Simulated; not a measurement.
# Sn3Ca12H8, PBE: a self-consistent calculation at fixed positions

Program: an electronic-structure code (development build), plane waves with its own PAW datasets. The cell is a crystal's, with a point defect. It was generated, and needn't be a real material.

## Input

Lengths are in Å, energies in eV and positions fractional. Keys for the starting density, mixing and convergence are left out.

```yaml
crystal:
  lattice:
    - [4.405574, 5.803452, -0.046534]
    - [4.32836, -5.700524, -5.201763]
    - [-4.358259, 5.809284, -5.345613]
  atoms:
    - { symbol: Sn, position: [0.721992, 0.029745, 0.75748] }
    - { symbol: Sn, position: [0.294229, 0.988037, 0.257952] }
    - { symbol: Sn, position: [0.298452, 0.482678, 0.759129] }
    - { symbol: Ca, position: [0.082358, 0.341185, 0.430987] }
    - { symbol: Ca, position: [0.141198, 0.82231, 0.899379] }
    - { symbol: Ca, position: [0.920753, 0.193345, 0.06968] }
    - { symbol: Ca, position: [0.893063, 0.669326, 0.573542] }
    - { symbol: Ca, position: [0.602153, 0.292932, 0.485783] }
    - { symbol: Ca, position: [0.628611, 0.776718, 0.957192] }
    - { symbol: Ca, position: [0.400564, 0.217974, 0.061786] }
    - { symbol: Ca, position: [0.414813, 0.730558, 0.540006] }
    - { symbol: Ca, position: [0.808136, 0.935789, 0.304763] }
    - { symbol: Ca, position: [0.803202, 0.420842, 0.829213] }
    - { symbol: Ca, position: [0.18834, 0.595673, 0.193036] }
    - { symbol: Ca, position: [0.190508, 0.048458, 0.664233] }
    - { symbol: H, position: [0.129504, 0.561404, 0.430531] }
    - { symbol: H, position: [0.15107, 0.087511, 0.919032] }
    - { symbol: H, position: [0.829371, 0.142272, 0.327046] }
    - { symbol: H, position: [0.869647, 0.670932, 0.796652] }
    - { symbol: H, position: [0.85319, 0.887034, 0.042575] }
    - { symbol: H, position: [0.844021, 0.432011, 0.595692] }
    - { symbol: H, position: [0.139098, 0.320673, 0.174646] }
    - { symbol: H, position: [0.146343, 0.813222, 0.650634] }
kpoints:
  mp_grid: { grid: [3, 2, 2], shift: [0.5, 0.5, 0.5] }
magnetization:
  spin_polarized: false
scf:
  occupations: { method: fermi_dirac }
  lower_state_search: "off"
hamiltonian:
  pseudopotentials: { kind: paw }
  xc: pbe
total_charge: -1
basis:
  ecutwfc: 420
```

## Result

- Free energy: -40004.2470 eV per cell, -1739.3151 eV per atom (its zero depends on the PAW datasets)
- Energy extrapolated to zero smearing: -40004.0906 eV per cell
- Valence electrons: 171
- k-points at the start of the run: 6
- Spin: not polarised

Electrons near each atom are the smooth valence density's integral over a sphere (radii in Å: Sn 1.40, Ca 1.40, H 0.66). The spheres may overlap, only waves up to 11 Å⁻¹ are summed, and the values aren't ionic charges.

| Atom | Electrons |
|---|---|
| Sn 1 | 12.28 |
| Sn 2 | 12.28 |
| Sn 3 | 12.26 |
| Ca 4 | 8.60 |
| Ca 5 | 8.51 |
| Ca 6 | 8.53 |
| Ca 7 | 8.62 |
| Ca 8 | 8.45 |
| Ca 9 | 8.55 |
| Ca 10 | 8.47 |
| Ca 11 | 8.45 |
| Ca 12 | 8.57 |
| Ca 13 | 8.46 |
| Ca 14 | 8.43 |
| Ca 15 | 8.50 |
| H 16 | 0.72 |
| H 17 | 0.69 |
| H 18 | 0.73 |
| H 19 | 0.71 |
| H 20 | 0.70 |
| H 21 | 0.72 |
| H 22 | 0.71 |
| H 23 | 0.73 |

Long-wave Fourier components of the smooth valence density, as its integral over the cell times exp(-iG·r), in electrons:

| h k l | d, Å | Re | Im |
|---|---|---|---|
| 0 0 1 | 8.466 | -1.19 | 14.2 |
| 0 1 0 | 8.328 | 11.8 | -0.71 |
| 1 0 0 | 7.012 | 7.72 | -10.8 |
| 0 1 -1 | 6.938 | 15.3 | 11.2 |
| 1 0 1 | 5.923 | -12.9 | -2.34 |
| 1 -1 0 | 5.833 | -7.32 | 8.88 |
| 1 -1 1 | 5.778 | 1.79 | 6.48 |
| 0 1 1 | 5.273 | 1.65 | -12.6 |
| 1 0 -1 | 4.995 | 11.7 | 3.65 |
| 1 1 0 | 4.992 | 0.75 | 7.17 |
| 1 1 -1 | 4.374 | 7.57 | -6.07 |
| 0 1 -2 | 4.263 | -9.91 | -0.57 |
| 0 0 2 | 4.233 | -9.56 | 0.20 |
| 1 1 1 | 4.230 | -3.90 | 8.09 |

This state isn't known to be the ground state.
